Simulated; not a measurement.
# CuAgCa2N2, a composed functional: a self-consistent calculation at fixed positions

Program: an electronic-structure code (development build), plane waves with its own PAW datasets. The cell is a crystal's, with a point defect. It was generated, and needn't be a real material.

## Input

Lengths are in Å, energies in eV and positions fractional. Keys for the starting density, mixing and convergence are left out.

```yaml
crystal:
  lattice:
    - [3.555878, -0.04996, 0.009983]
    - [-0.04996, 3.561242, 0.043976]
    - [0.021135, 0.0931, 7.829154]
  atoms:
    - { symbol: Cu, position: [0.972166, 0.500199, 0.08735] }
    - { symbol: Ag, position: [0.516928, 0.983732, 0.920744] }
    - { symbol: Ca, position: [0.988183, 0.50833, 0.651155] }
    - { symbol: Ca, position: [0.508347, 0.027919, 0.348838] }
    - { symbol: "N", position: [0.005394, 0.488729, 0.343986] }
    - { symbol: "N", position: [0.492162, 0.987941, 0.662708] }
kpoints:
  mp_grid: { grid: [3, 3, 1], shift: [0, 0, 0] }
magnetization:
  spin_polarized: false
scf:
  occupations: { method: fermi_dirac }
hamiltonian:
  pseudopotentials: { kind: paw }
  xc:
    exchange: hjs_pbesol
    correlation: pbesol
    exx: { coeff: 0.273, omega: 0.262 }
basis:
  ecutwfc: 420
```

## Result

The hybrid ran on the mesh above. Its free energy and density were then corrected to a 5×5×3 mesh, by adding the change that a PBEsol run showed between the two meshes.

- Free energy: -18509.7142 eV per cell, -3084.9524 eV per atom (its zero depends on the PAW datasets)
- Valence electrons: 68
- k-points at the start of the run: 5
- Spin: not polarised

Electrons near each atom are the smooth valence density's integral over a sphere (radii in Å: Cu 1.40, Ag 1.40, Ca 1.40, N 1.02). The spheres may overlap, only waves up to 11 Å⁻¹ are summed, and the values aren't ionic charges.

| Atom | Electrons |
|---|---|
| Cu 1 | 18.44 |
| Ag 2 | 18.16 |
| Ca 3 | 8.58 |
| Ca 4 | 8.56 |
| N 5 | 4.68 |
| N 6 | 4.72 |

Long-wave Fourier components of the smooth valence density, as its integral over the cell times exp(-iG·r), in electrons:

| h k l | d, Å | Re | Im |
|---|---|---|---|
| 0 0 1 | 7.827 | 15.4 | -0.89 |
| 0 0 2 | 3.914 | 7.43 | -1.80 |
| 0 1 0 | 3.559 | -1.74 | 0.69 |
| 1 0 0 | 3.555 | 1.42 | 4.71 |
| 0 1 1 | 3.270 | -3.26 | 12.4 |
| 1 0 1 | 3.244 | 1.56 | -7.36 |
| 1 0 -1 | 3.229 | 0.29 | 13.8 |
| 0 1 -1 | 3.211 | 1.12 | -9.07 |
| 0 1 2 | 2.666 | 0.27 | 26.7 |
| 1 0 2 | 2.639 | 1.38 | -23.8 |
| 1 0 -2 | 2.623 | -0.96 | 27.1 |
| 0 0 3 | 2.609 | 15.6 | -2.68 |
| 0 1 -2 | 2.602 | -0.81 | -24.6 |
| 1 -1 0 | 2.551 | -39.3 | -0.88 |

This state isn't known to be the ground state.
